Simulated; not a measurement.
# Rh8Tb4, PBE +U: a self-consistent calculation at fixed positions

Program: an electronic-structure code (development build), plane waves with its own PAW datasets. The cell is a known structure type with other elements put in, at an estimated volume. It was generated, and needn't be a real material.

## Input

Lengths are in Å, energies in eV and positions fractional. Keys for the starting density, mixing and convergence are left out.

```yaml
crystal:
  lattice:
    - [3.69749559, 3.69749559, 0.0]
    - [0.0, 3.69749559, 7.46043299]
    - [3.69749559, 0.0, 7.46043299]
  atoms:
    - { symbol: Rh, position: [0.0, 0.0, 0.0], spin: 1.0 }
    - { symbol: Rh, position: [0.5, 0.5, 0.5], spin: 1.0 }
    - { symbol: Rh, position: [0.0, 0.5, 0.5], spin: 1.0 }
    - { symbol: Rh, position: [0.5, 0.0, 0.0], spin: 1.0 }
    - { symbol: Rh, position: [0.4375, 0.5625, 0.0625], spin: 1.0 }
    - { symbol: Rh, position: [0.9375, 0.0625, 0.5625], spin: 1.0 }
    - { symbol: Rh, position: [0.0625, 0.4375, 0.9375], spin: 1.0 }
    - { symbol: Rh, position: [0.5625, 0.9375, 0.4375], spin: 1.0 }
    - { symbol: Tb, position: [0.12, 0.88, 0.38], spin: 6.0 }
    - { symbol: Tb, position: [0.62, 0.38, 0.88], spin: 6.0 }
    - { symbol: Tb, position: [0.38, 0.12, 0.62], spin: 6.0 }
    - { symbol: Tb, position: [0.88, 0.62, 0.12], spin: 6.0 }
kpoints:
  mp_grid: { grid: [4, 4, 4], shift: [0.0, 0.5, 0.5] }
magnetization:
  spin_polarized: true
scf:
  occupations: { method: cold, width: 0.013 }
hamiltonian:
  pseudopotentials: { kind: paw }
  xc: pbe
  hubbard:
    projectors: all-electron-ortho-atomic
    sites: [{ species: Tb, l: f, u_eff: 6.35 }]
basis:
  ecutwfc: 420
```

## Result

- Free energy: -90996.2927 eV per cell, -7583.0244 eV per atom (its zero depends on the PAW datasets)
- Energy extrapolated to zero smearing: -90996.2929 eV per cell
- Valence electrons: 212
- k-points at the start of the run: 32 (the crystal's symmetry wasn't imposed)
- Spin: collinear

Electrons near each atom are the smooth valence density's integral over a sphere (radii in Å: Rh 1.40, Tb 1.40). The spheres may overlap, only waves up to 11 Å⁻¹ are summed, and the values aren't ionic charges. The spin moments are the program's own, from other spheres that don't overlap.

| Atom | Electrons | Spin moment, μB |
|---|---|---|
| Rh 1 | 16.57 | 0.05 |
| Rh 2 | 16.57 | 0.05 |
| Rh 3 | 16.57 | 0.05 |
| Rh 4 | 16.57 | 0.05 |
| Rh 5 | 16.29 | -0.06 |
| Rh 6 | 16.29 | -0.06 |
| Rh 7 | 16.29 | -0.06 |
| Rh 8 | 16.29 | -0.06 |
| Tb 9 | 17.24 | 6.01 |
| Tb 10 | 17.24 | 6.01 |
| Tb 11 | 17.24 | 6.01 |
| Tb 12 | 17.24 | 6.01 |

Long-wave Fourier components of the smooth valence density, as its integral over the cell times exp(-iG·r), in electrons:

| h k l | d, Å | Re | Im |
|---|---|---|---|
| 0 1 1 | 7.460 | 14.0 | 0.00 |
| 0 2 2 | 3.730 | -3.16 | 0.00 |
| 1 0 -1 | 3.313 | 0.00 | 16.7 |
| 1 1 2 | 3.313 | 0.00 | 16.7 |
| 1 -1 0 | 3.313 | 0.00 | -16.7 |
| 1 2 1 | 3.313 | 0.00 | -16.7 |
| 1 2 3 | 2.626 | -0.01 | 32.9 |
| 1 3 2 | 2.626 | 0.00 | -32.9 |
| 1 -2 -1 | 2.626 | 0.01 | -32.9 |
| 1 -1 -2 | 2.626 | 0.00 | 32.9 |
| 0 1 -1 | 2.615 | -40.9 | 0.01 |
| 2 1 1 | 2.615 | -40.9 | -0.01 |
| 0 3 3 | 2.487 | 68.0 | 0.00 |
| 0 0 2 | 2.467 | 62.9 | 0.01 |

This state isn't known to be the ground state. An open f shell has many self-consistent states, and a run often ends in a higher one.
